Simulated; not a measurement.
# F8Cd2Na2Cr2, a composed functional: a self-consistent calculation at fixed positions

Program: an electronic-structure code (development build), plane waves with its own PAW datasets. The cell is a known structure type with other elements put in, at an estimated volume. It was generated, and needn't be a real material.

## Input

Lengths are in Å, energies in eV and positions fractional. Keys for the starting density, mixing and convergence are left out.

```yaml
crystal:
  lattice:
    - [3.03799824, 4.78951855, 0.0]
    - [3.03799824, -4.78951855, 0.0]
    - [0.0, 0.0, -7.3378047]
  atoms:
    - { symbol: F, position: [0.73, 0.83, 0.75] }
    - { symbol: F, position: [0.27, 0.17, 0.25] }
    - { symbol: F, position: [0.83, 0.73, 0.25] }
    - { symbol: F, position: [0.17, 0.27, 0.75] }
    - { symbol: Cd, position: [0.2, 0.8, 0.75] }
    - { symbol: Cd, position: [0.8, 0.2, 0.25] }
    - { symbol: Na, position: [0.5, 0.5, 0.0] }
    - { symbol: Na, position: [0.5, 0.5, 0.5] }
    - { symbol: Cr, position: [0.85, 0.15, 0.75] }
    - { symbol: Cr, position: [0.15, 0.85, 0.25] }
    - { symbol: F, position: [0.25, 0.75, 0.43] }
    - { symbol: F, position: [0.75, 0.25, 0.93] }
    - { symbol: F, position: [0.75, 0.25, 0.57] }
    - { symbol: F, position: [0.25, 0.75, 0.07] }
kpoints:
  mp_grid: { grid: [4, 4, 3], shift: [0.5, 0.5, 0.5] }
magnetization:
  spin_polarized: false
scf:
  occupations: { method: methfessel_paxton, width: 0.0352 }
  lower_state_search: "off"
hamiltonian:
  pseudopotentials: { kind: paw }
  xc: { exchange: { rpw86: 0.59, pbe: 0.41 }, correlation: pbe }
basis:
  ecutwfc: 420
```

## Result

- Free energy: -32826.5050 eV per cell, -2344.7504 eV per atom (its zero depends on the PAW datasets)
- Energy extrapolated to zero smearing: -32826.5036 eV per cell
- Valence electrons: 142
- k-points at the start of the run: 12
- Spin: not polarised

Electrons near each atom are the smooth valence density's integral over a sphere (radii in Å: F 0.96, Cd 1.40, Na 1.40, Cr 1.40). The spheres may overlap, only waves up to 11 Å⁻¹ are summed, and the values aren't ionic charges.

| Atom | Electrons |
|---|---|
| F 1 | 6.83 |
| F 2 | 6.83 |
| F 3 | 6.83 |
| F 4 | 6.83 |
| Cd 5 | 18.75 |
| Cd 6 | 18.75 |
| Na 7 | 8.21 |
| Na 8 | 8.21 |
| Cr 9 | 17.33 |
| Cr 10 | 17.33 |
| F 11 | 6.85 |
| F 12 | 6.85 |
| F 13 | 6.85 |
| F 14 | 6.85 |

Long-wave Fourier components of the smooth valence density, as its integral over the cell times exp(-iG·r), in electrons:

| h k l | d, Å | Re | Im |
|---|---|---|---|
| 0 1 0 | 5.131 | 13.5 | 0.00 |
| 1 0 0 | 5.131 | 13.5 | 0.00 |
| 1 -1 0 | 4.790 | -24.1 | 0.00 |
| 0 1 1 | 4.205 | -0.88 | 0.00 |
| 0 1 -1 | 4.205 | 0.88 | 0.00 |
| 1 0 1 | 4.205 | 0.88 | 0.00 |
| 1 0 -1 | 4.205 | -0.88 | 0.00 |
| 1 -1 1 | 4.011 | -16.4 | 0.00 |
| 1 -1 -1 | 4.011 | 16.4 | 0.00 |
| 0 0 2 | 3.669 | -45.6 | 0.00 |
| 1 1 0 | 3.038 | 60.8 | 0.00 |
| 0 1 2 | 2.984 | -36.5 | 0.00 |
| 0 1 -2 | 2.984 | -36.5 | 0.00 |
| 1 0 2 | 2.984 | -36.5 | 0.00 |

This state isn't known to be the ground state.
